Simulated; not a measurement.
# Co4Sm2P4, PBE +U: a self-consistent calculation at fixed positions

Program: an electronic-structure code (development build), plane waves with its own PAW datasets. The cell is a known structure type with other elements put in, at an estimated volume. It was generated, and needn't be a real material.

## Input

Lengths are in Å, energies in eV and positions fractional. Keys for the starting density, mixing and convergence are left out.

```yaml
crystal:
  lattice:
    - [3.9552938, 3.9552938, 0.0]
    - [-3.9552938, 3.9552938, 0.0]
    - [1.9776474, 1.9776474, -4.74504103]
  atoms:
    - { symbol: Co, position: [0.0, 0.75, 0.5], spin: 3.0 }
    - { symbol: Co, position: [0.5, 0.25, 0.5], spin: 3.0 }
    - { symbol: Co, position: [0.0, 0.25, 0.5], spin: 3.0 }
    - { symbol: Co, position: [0.5, 0.75, 0.5], spin: 3.0 }
    - { symbol: Sm, position: [0.0, 0.0, 0.0], spin: 5.0 }
    - { symbol: Sm, position: [0.5, 0.5, 0.0], spin: 5.0 }
    - { symbol: P, position: [0.375, 0.0, 0.25] }
    - { symbol: P, position: [0.875, 0.5, 0.25] }
    - { symbol: P, position: [0.125, 0.5, 0.75] }
    - { symbol: P, position: [0.625, 0.0, 0.75] }
kpoints:
  mp_grid: { grid: [4, 3, 4], shift: [0.0, 0.5, 0.5] }
magnetization:
  spin_polarized: true
scf:
  occupations: { method: fermi_dirac, width: 0.0663 }
hamiltonian:
  pseudopotentials: { kind: paw }
  xc: pbe
  hubbard:
    projectors: all-electron-ortho-atomic
    sites:
      - { species: Co, l: d, u_eff: 1.37 }
      - { species: Sm, l: f, u_eff: 6.59 }
basis:
  ecutwfc: 420
```

## Result

- Free energy: -40019.1560 eV per cell, -4001.9156 eV per atom (its zero depends on the PAW datasets)
- Energy extrapolated to zero smearing: -40019.1271 eV per cell
- Valence electrons: 120
- k-points at the start of the run: 24 (the crystal's symmetry wasn't imposed)
- Spin: collinear
- Total spin moment of the cell: about 14.8 μB

Electrons near each atom are the smooth valence density's integral over a sphere (radii in Å: Co 1.39, Sm 1.40, P 1.39). The spheres may overlap, only waves up to 11 Å⁻¹ are summed, and the values aren't ionic charges. The spin moments are the program's own, from other spheres that don't overlap.

| Atom | Electrons | Spin moment, μB |
|---|---|---|
| Co 1 | 17.04 | 0.74 |
| Co 2 | 17.04 | 0.74 |
| Co 3 | 17.04 | 0.74 |
| Co 4 | 17.04 | 0.74 |
| Sm 5 | 13.97 | 5.76 |
| Sm 6 | 13.97 | 5.76 |
| P 7 | 4.92 | -0.01 |
| P 8 | 4.92 | -0.01 |
| P 9 | 4.92 | -0.01 |
| P 10 | 4.92 | -0.01 |

Long-wave Fourier components of the smooth valence density, as its integral over the cell times exp(-iG·r), in electrons:

| h k l | d, Å | Re | Im |
|---|---|---|---|
| 0 0 1 | 4.745 | -35.4 | 0.00 |
| 1 1 1 | 3.651 | 13.8 | 0.00 |
| 1 -1 1 | 3.651 | 13.8 | 0.00 |
| 1 1 0 | 3.651 | 13.8 | 0.00 |
| 1 -1 0 | 3.651 | 13.8 | 0.00 |
| 0 2 0 | 2.797 | -26.4 | 0.00 |
| 2 0 1 | 2.797 | -26.3 | 0.00 |
| 1 1 2 | 2.470 | 17.2 | 0.00 |
| 1 -1 2 | 2.470 | 17.2 | 0.00 |
| 1 1 -1 | 2.470 | 17.2 | 0.00 |
| 1 -1 -1 | 2.470 | 17.2 | 0.00 |
| 2 0 2 | 2.409 | 58.1 | 0.00 |
| 0 2 1 | 2.409 | 58.1 | 0.00 |
| 0 2 -1 | 2.409 | 58.1 | 0.00 |

This state isn't known to be the ground state. An open f shell has many self-consistent states, and a run often ends in a higher one.
